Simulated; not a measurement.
# Cd4Pd4, PBE: a self-consistent calculation at fixed positions

Program: an electronic-structure code (development build), plane waves with its own PAW datasets. The cell is strained, with displaced atoms. It was generated, and needn't be a real material.

## Input

Lengths are in Å, energies in eV and positions fractional. Keys for the starting density, mixing and convergence are left out.

```yaml
crystal:
  lattice:
    - [2.84335, 2.981283, -3.488363]
    - [-2.876506, 3.137305, 3.590812]
    - [2.939613, 0.044856, 3.606031]
  atoms:
    - { symbol: Cd, position: [0.019378, 0.019925, 0.003895] }
    - { symbol: Cd, position: [0.488759, 0.473285, 0.005032] }
    - { symbol: Cd, position: [0.750345, 0.246589, 0.515445] }
    - { symbol: Cd, position: [0.249995, 0.739513, 0.485216] }
    - { symbol: Pd, position: [0.249288, 0.25275, 0.511119] }
    - { symbol: Pd, position: [0.76674, 0.745492, 0.493573] }
    - { symbol: Pd, position: [0.51397, 0.012198, 0.996736] }
    - { symbol: Pd, position: [0.992467, 0.498337, 0.997131] }
kpoints:
  mp_grid: { grid: [4, 4, 4], shift: [0.5, 0.0, 0.5] }
magnetization:
  spin_polarized: false
scf:
  occupations: { method: fermi_dirac }
  lower_state_search: "off"
hamiltonian:
  pseudopotentials: { kind: paw }
  xc: pbe
basis:
  ecutwfc: 420
```

## Result

- Free energy: -60911.5607 eV per cell, -7613.9451 eV per atom (its zero depends on the PAW datasets)
- Energy extrapolated to zero smearing: -60911.5228 eV per cell
- Valence electrons: 152
- k-points at the start of the run: 32
- Spin: not polarised

Electrons near each atom are the smooth valence density's integral over a sphere (radii in Å: Cd 1.40, Pd 1.40). The spheres may overlap, only waves up to 11 Å⁻¹ are summed, and the values aren't ionic charges.

| Atom | Electrons |
|---|---|
| Cd 1 | 19.03 |
| Cd 2 | 19.02 |
| Cd 3 | 19.04 |
| Cd 4 | 18.99 |
| Pd 5 | 17.45 |
| Pd 6 | 17.37 |
| Pd 7 | 17.42 |
| Pd 8 | 17.41 |

Long-wave Fourier components of the smooth valence density, as its integral over the cell times exp(-iG·r), in electrons:

| h k l | d, Å | Re | Im |
|---|---|---|---|
| 0 1 0 | 5.114 | -1.40 | -6.39 |
| 1 0 0 | 4.971 | 1.67 | -1.29 |
| 0 0 1 | 4.553 | 0.18 | 0.14 |
| 1 -1 0 | 4.452 | -0.16 | -2.08 |
| 0 1 1 | 3.640 | 5.56 | -5.30 |
| 1 -1 -1 | 3.571 | 6.98 | -0.58 |
| 1 0 -1 | 3.547 | -0.02 | -1.05 |
| 0 1 -1 | 3.202 | -2.69 | -5.42 |
| 1 0 1 | 3.195 | -2.81 | -0.96 |
| 1 1 0 | 3.058 | 6.50 | 3.38 |
| 1 -1 1 | 2.899 | 7.07 | -2.33 |
| 1 -2 0 | 2.702 | -0.72 | 4.46 |
| 2 -1 0 | 2.639 | 3.13 | -3.33 |
| 0 2 0 | 2.557 | -1.03 | -2.66 |

This state isn't known to be the ground state.
